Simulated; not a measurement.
# GeF4, PBE: a self-consistent calculation at fixed positions

Program: an electronic-structure code (development build), plane waves with its own PAW datasets. The system is an isolated atom, molecule or cluster in a periodic box.

## Input

Lengths are in Å, energies in eV and positions fractional. Keys for the starting density, mixing and convergence are left out.

```yaml
crystal:
  lattice:
    - [10.559741, 0.0, 0.0]
    - [0.0, 10.753743, 0.0]
    - [0.0, 0.0, 10.618773]
  atoms:
    - { symbol: Ge, position: [0.494564884, 0.511470145, 0.471265607] }
    - { symbol: F, position: [0.374963019, 0.631801467, 0.437355068] }
    - { symbol: F, position: [0.537354414, 0.51298423, 0.62712148] }
    - { symbol: F, position: [0.430251689, 0.368198533, 0.42824895] }
    - { symbol: F, position: [0.625036981, 0.539357416, 0.37287852] }
kpoints:
  mp_grid: { grid: [1, 1, 1], shift: [0.0, 0.0, 0.0] }
magnetization:
  spin_polarized: false
scf:
  occupations: { method: fermi_dirac }
  lower_state_search: "off"
hamiltonian:
  pseudopotentials: { kind: paw }
  xc: pbe
basis:
  ecutwfc: 420
```

## Result

- Free energy: -7528.6960 eV per cell, -1505.7392 eV per atom (its zero depends on the PAW datasets)
- Energy extrapolated to zero smearing: -7528.6960 eV per cell
- Valence electrons: 42
- k-points at the start of the run: 1
- Spin: not polarised

Electrons near each atom are the smooth valence density's integral over a sphere (radii in Å: Ge 1.40, F 0.96). The spheres may overlap, only waves up to 11 Å⁻¹ are summed, and the values aren't ionic charges.

| Atom | Electrons |
|---|---|
| Ge 1 | 14.61 |
| F 2 | 6.63 |
| F 3 | 6.71 |
| F 4 | 6.69 |
| F 5 | 6.68 |

Long-wave Fourier components of the smooth valence density, as its integral over the cell times exp(-iG·r), in electrons:

| h k l | d, Å | Re | Im |
|---|---|---|---|
| 0 1 0 | 10.754 | -36.1 | 3.24 |
| 0 0 1 | 10.619 | -35.2 | -8.08 |
| 1 0 0 | 10.560 | -35.8 | -1.81 |
| 0 1 1 | 7.556 | 30.7 | 3.33 |
| 0 1 -1 | 7.556 | 29.3 | -8.48 |
| 1 1 0 | 7.535 | 31.3 | -2.24 |
| 1 -1 0 | 7.535 | 31.0 | 1.01 |
| 1 0 1 | 7.488 | 29.3 | 8.54 |
| 1 0 -1 | 7.488 | 31.1 | -2.45 |
| 1 1 1 | 6.145 | -26.6 | -3.08 |
| 1 1 -1 | 6.145 | -26.5 | 3.91 |
| 1 -1 1 | 6.145 | -25.6 | -6.15 |
| 1 -1 -1 | 6.145 | -25.6 | 2.07 |
| 0 2 0 | 5.377 | 22.6 | -5.88 |

This state isn't known to be the ground state.
